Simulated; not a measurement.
# NaScTe2, a composed functional: a self-consistent calculation at fixed positions

Program: an electronic-structure code (development build), plane waves with its own PAW datasets. The cell is strained, with displaced atoms. It was generated, and needn't be a real material.

## Input

Lengths are in Å, energies in eV and positions fractional. Keys for the starting density, mixing and convergence are left out.

```yaml
crystal:
  lattice:
    - [4.135902, -0.00839, -0.03175]
    - [-2.075217, 3.590303, -0.024353]
    - [-2.126865, 1.116915, 7.429376]
  atoms:
    - { symbol: Na, position: [0.981514, 0.950563, 0.044627] }
    - { symbol: Sc, position: [0.558245, 0.526083, 0.484468] }
    - { symbol: Te, position: [0.219059, 0.748636, 0.738504] }
    - { symbol: Te, position: [0.760965, 0.246339, 0.252526] }
kpoints:
  mp_grid: { grid: [5, 5, 3], shift: [0.0, 0.0, 0.0] }
magnetization:
  spin_polarized: false
scf:
  occupations: { method: fermi_dirac, width: 0.1241 }
  lower_state_search: "off"
hamiltonian:
  pseudopotentials: { kind: paw }
  xc: { exchange: { rpbe: 0.23, slater: 0.77 }, correlation: lyp }
basis:
  ecutwfc: 420
```

## Result

- Free energy: -17181.9186 eV per cell, -4295.4797 eV per atom (its zero depends on the PAW datasets)
- Energy extrapolated to zero smearing: -17181.9101 eV per cell
- Valence electrons: 52
- k-points at the start of the run: 38
- Spin: not polarised

Electrons near each atom are the smooth valence density's integral over a sphere (radii in Å: Na 1.40, Sc 1.40, Te 1.40). The spheres may overlap, only waves up to 11 Å⁻¹ are summed, and the values aren't ionic charges.

| Atom | Electrons |
|---|---|
| Na 1 | 8.39 |
| Sc 2 | 9.43 |
| Te 3 | 14.17 |
| Te 4 | 14.29 |

Long-wave Fourier components of the smooth valence density, as its integral over the cell times exp(-iG·r), in electrons:

| h k l | d, Å | Re | Im |
|---|---|---|---|
| 0 0 1 | 7.425 | -2.95 | -3.26 |
| 0 0 2 | 3.712 | -8.89 | -3.68 |
| 0 1 0 | 3.552 | -0.14 | 3.31 |
| 1 -1 -1 | 3.545 | -1.79 | 2.66 |
| 1 0 0 | 3.517 | 3.23 | 3.58 |
| 1 0 -1 | 3.429 | -8.30 | -1.15 |
| 1 -1 0 | 3.414 | -7.11 | -3.75 |
| 0 1 1 | 3.391 | -6.98 | -1.18 |
| 0 1 -1 | 3.046 | 30.7 | 1.84 |
| 1 -1 -2 | 3.020 | 30.9 | -0.23 |
| 1 0 1 | 2.976 | 30.7 | -1.05 |
| 1 0 -2 | 2.822 | -0.75 | 7.26 |
| 1 -1 1 | 2.792 | 3.10 | -2.04 |
| 0 1 2 | 2.763 | 1.83 | -1.63 |

This state isn't known to be the ground state.
